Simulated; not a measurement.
# F6TiRb2Cs, PBE: a self-consistent calculation at fixed positions

Program: an electronic-structure code (development build), plane waves with its own PAW datasets. The cell is a known structure type with other elements put in, then strained and with its atoms displaced. It was generated, and needn't be a real material.

## Input

Lengths are in Å, energies in eV and positions fractional. Keys for the starting density, mixing and convergence are left out.

```yaml
crystal:
  lattice:
    - [-0.140548, 4.533752, 4.451892]
    - [4.252036, -0.033121, 4.344465]
    - [4.250183, 4.424472, -0.031268]
  atoms:
    - { symbol: F, position: [0.768153, 0.231112, 0.2138] }
    - { symbol: F, position: [0.224998, 0.785893, 0.216643] }
    - { symbol: F, position: [0.225876, 0.768891, 0.783621] }
    - { symbol: F, position: [0.777656, 0.22578, 0.788324] }
    - { symbol: F, position: [0.223915, 0.218896, 0.795526] }
    - { symbol: F, position: [0.778063, 0.77678, 0.236113] }
    - { symbol: Ti, position: [0.016608, 0.992369, 0.005382] }
    - { symbol: Rb, position: [0.23592, 0.26345, 0.258535] }
    - { symbol: Rb, position: [0.752507, 0.750848, 0.758314] }
    - { symbol: Cs, position: [0.501929, 0.492276, 0.4951] }
kpoints:
  mp_grid: { grid: [4, 4, 4], shift: [0.0, 0.5, 0.0] }
magnetization:
  spin_polarized: false
scf:
  occupations: { method: gaussian, width: 0.0339 }
  lower_state_search: "off"
hamiltonian:
  pseudopotentials: { kind: paw }
  xc: pbe
basis:
  ecutwfc: 420
```

## Result

- Free energy: -19566.0513 eV per cell, -1956.6051 eV per atom (its zero depends on the PAW datasets)
- Energy extrapolated to zero smearing: -19566.0447 eV per cell
- Valence electrons: 81
- k-points at the start of the run: 32
- Spin: not polarised

Electrons near each atom are the smooth valence density's integral over a sphere (radii in Å: F 0.96, Ti 1.40, Rb 1.40, Cs 1.40). The spheres may overlap, only waves up to 11 Å⁻¹ are summed, and the values aren't ionic charges.

| Atom | Electrons |
|---|---|
| F 1 | 6.76 |
| F 2 | 6.76 |
| F 3 | 6.75 |
| F 4 | 6.72 |
| F 5 | 6.76 |
| F 6 | 6.73 |
| Ti 7 | 11.89 |
| Rb 8 | 7.45 |
| Rb 9 | 7.45 |
| Cs 10 | 6.94 |

Long-wave Fourier components of the smooth valence density, as its integral over the cell times exp(-iG·r), in electrons:

| h k l | d, Å | Re | Im |
|---|---|---|---|
| 1 0 0 | 5.229 | 10.3 | -0.83 |
| 0 0 1 | 5.061 | 11.8 | -0.76 |
| 0 1 0 | 5.061 | 9.42 | 0.11 |
| 1 1 1 | 5.008 | 10.8 | -1.47 |
| 1 0 1 | 4.493 | 16.0 | -1.66 |
| 1 1 0 | 4.412 | 15.9 | -0.62 |
| 0 1 1 | 4.318 | 15.8 | -0.16 |
| 2 1 1 | 3.174 | 9.76 | 0.83 |
| 1 -1 0 | 3.164 | 9.38 | -1.35 |
| 1 0 -1 | 3.135 | 9.69 | -0.90 |
| 0 1 -1 | 3.123 | 9.90 | -0.33 |
| 1 1 2 | 3.065 | 9.61 | -3.29 |
| 1 2 1 | 3.039 | 8.94 | -1.39 |
| 2 0 1 | 2.740 | -0.13 | -1.67 |

This state isn't known to be the ground state.
